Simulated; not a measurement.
# H4Ti2Hg2, PBE with spin-orbit coupling: a self-consistent calculation at fixed positions

Program: an electronic-structure code (development build), plane waves with its own PAW datasets. The cell is a known structure type with other elements put in, at an estimated volume. It was generated, and needn't be a real material.

## Input

Lengths are in Å, energies in eV and positions fractional. Keys for the starting density, mixing and convergence are left out.

```yaml
crystal:
  lattice:
    - [5.185854, 0.0, 0.0]
    - [-0.635003, 5.134623, 0.0]
    - [0.0, 0.0, 3.122748]
  atoms:
    - { symbol: H, position: [0.0, 0.0, 0.0] }
    - { symbol: Ti, position: [0.274, 0.231, 0.5], spin: 1, spin_axis: [1.0, 0.0, 0.0] }
    - { symbol: Ti, position: [0.726, 0.769, 0.5], spin: 1, spin_axis: [1.0, 0.0, 0.0] }
    - { symbol: H, position: [0.5, 0.0, 0.0] }
    - { symbol: H, position: [0.0, 0.5, 0.5] }
    - { symbol: H, position: [0.5, 0.5, 0.0] }
    - { symbol: Hg, position: [0.2, 0.736, 0.0] }
    - { symbol: Hg, position: [0.8, 0.264, 0.0] }
kpoints:
  mp_grid: { grid: [4, 4, 6], shift: [0.0, 0.5, 0.0] }
magnetization:
  noncollinear: true
  spin_orbit: true
scf:
  occupations: { method: methfessel_paxton, width: 0.1387 }
hamiltonian:
  pseudopotentials: { kind: paw_fr }
  xc: pbe
basis:
  ecutwfc: 420
```

## Result

- Free energy: -32767.9331 eV per cell, -4095.9916 eV per atom (its zero depends on the PAW datasets)
- Energy extrapolated to zero smearing: -32767.9321 eV per cell
- Valence electrons: 68
- k-points at the start of the run: 32
- Spin: spinor wavefunctions, with every site's spin moment under 0.01 μB

Electrons near each atom are the smooth valence density's integral over a sphere (radii in Å: H 0.66, Ti 1.40, Hg 1.40). The spheres may overlap, only waves up to 11 Å⁻¹ are summed, and the values aren't ionic charges.

| Atom | Electrons |
|---|---|
| H 1 | 0.68 |
| Ti 2 | 10.80 |
| Ti 3 | 10.80 |
| H 4 | 0.63 |
| H 5 | 0.64 |
| H 6 | 0.60 |
| Hg 7 | 18.90 |
| Hg 8 | 18.90 |

Long-wave Fourier components of the smooth valence density, as its integral over the cell times exp(-iG·r), in electrons:

| h k l | d, Å | Re | Im |
|---|---|---|---|
| 1 0 0 | 5.147 | 7.42 | 0.00 |
| 0 1 0 | 5.135 | -0.62 | 0.00 |
| 1 -1 0 | 3.881 | -12.2 | 0.00 |
| 1 1 0 | 3.430 | 9.24 | 0.00 |
| 0 0 1 | 3.123 | 12.0 | 0.00 |
| 1 0 1 | 2.670 | 7.72 | 0.00 |
| 1 0 -1 | 2.670 | 7.72 | 0.00 |
| 0 1 1 | 2.668 | -2.37 | 0.00 |
| 0 1 -1 | 2.668 | -2.37 | 0.00 |
| 2 0 0 | 2.573 | -27.4 | 0.00 |
| 0 2 0 | 2.567 | -31.4 | 0.00 |
| 1 -1 1 | 2.433 | -30.2 | 0.00 |
| 1 -1 -1 | 2.433 | -30.2 | 0.00 |
| 2 -1 0 | 2.423 | -15.3 | 0.00 |

This state isn't known to be the ground state.
